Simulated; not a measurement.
# Nd2Ga2, PBE: a self-consistent calculation at fixed positions

Program: an electronic-structure code (development build), plane waves with its own PAW datasets. The cell matches entry 2300737 of the Crystallography Open Database, at 0.997 times its volume per atom.

## Input

Lengths are in Å, energies in eV and positions fractional. Keys for the starting density, mixing and convergence are left out.

```yaml
crystal:
  lattice:
    - [2.09031226, 5.94991116, 0.0]
    - [2.09031226, -5.94991116, 0.0]
    - [0.0, 0.0, -4.18082429]
  atoms:
    - { symbol: Nd, position: [0.34572, 0.65428, 0.75] }
    - { symbol: Nd, position: [0.65428, 0.34572, 0.25] }
    - { symbol: Ga, position: [0.05794, 0.94206, 0.75] }
    - { symbol: Ga, position: [0.94206, 0.05794, 0.25] }
kpoints:
  mp_grid: { grid: [5, 5, 4], shift: [0.0, 0.0, 0.0] }
magnetization:
  spin_polarized: true
scf:
  occupations: { method: cold, width: 0.155 }
hamiltonian:
  pseudopotentials: { kind: paw }
  xc: pbe
basis:
  ecutwfc: 420
```

## Result

- Free energy: -22229.8693 eV per cell, -5557.4673 eV per atom (its zero depends on the PAW datasets)
- Energy extrapolated to zero smearing: -22229.8634 eV per cell
- Valence electrons: 54
- k-points at the start of the run: 51 (the crystal's symmetry wasn't imposed)
- Spin: collinear
- Total spin moment of the cell: about 8.0 μB

Electrons near each atom are the smooth valence density's integral over a sphere (radii in Å: Nd 1.40, Ga 1.40). The spheres may overlap, only waves up to 11 Å⁻¹ are summed, and the values aren't ionic charges. The spin moments are the program's own, from other spheres that don't overlap.

| Atom | Electrons | Spin moment, μB |
|---|---|---|
| Nd 1 | 11.55 | 3.47 |
| Nd 2 | 11.55 | 3.47 |
| Ga 3 | 12.19 | -0.01 |
| Ga 4 | 12.19 | -0.01 |

Long-wave Fourier components of the smooth valence density, as its integral over the cell times exp(-iG·r), in electrons:

| h k l | d, Å | Re | Im |
|---|---|---|---|
| 1 -1 0 | 5.950 | 9.46 | 0.00 |
| 0 1 0 | 3.944 | 9.54 | 0.00 |
| 1 0 0 | 3.944 | 9.54 | 0.00 |
| 1 -1 1 | 3.421 | -1.15 | 0.00 |
| 1 -1 -1 | 3.421 | 1.15 | 0.00 |
| 2 -2 0 | 2.975 | -7.69 | 0.00 |
| 1 -2 0 | 2.877 | 20.2 | 0.00 |
| 2 -1 0 | 2.877 | 20.2 | 0.00 |
| 0 1 1 | 2.869 | -16.6 | 0.00 |
| 0 1 -1 | 2.869 | 16.6 | 0.00 |
| 1 0 1 | 2.869 | 16.6 | 0.00 |
| 1 0 -1 | 2.869 | -16.6 | 0.00 |
| 2 -2 1 | 2.424 | 22.2 | 0.00 |
| 2 -2 -1 | 2.424 | -22.2 | 0.00 |

This state isn't known to be the ground state. An open f shell has many self-consistent states, and a run often ends in a higher one.
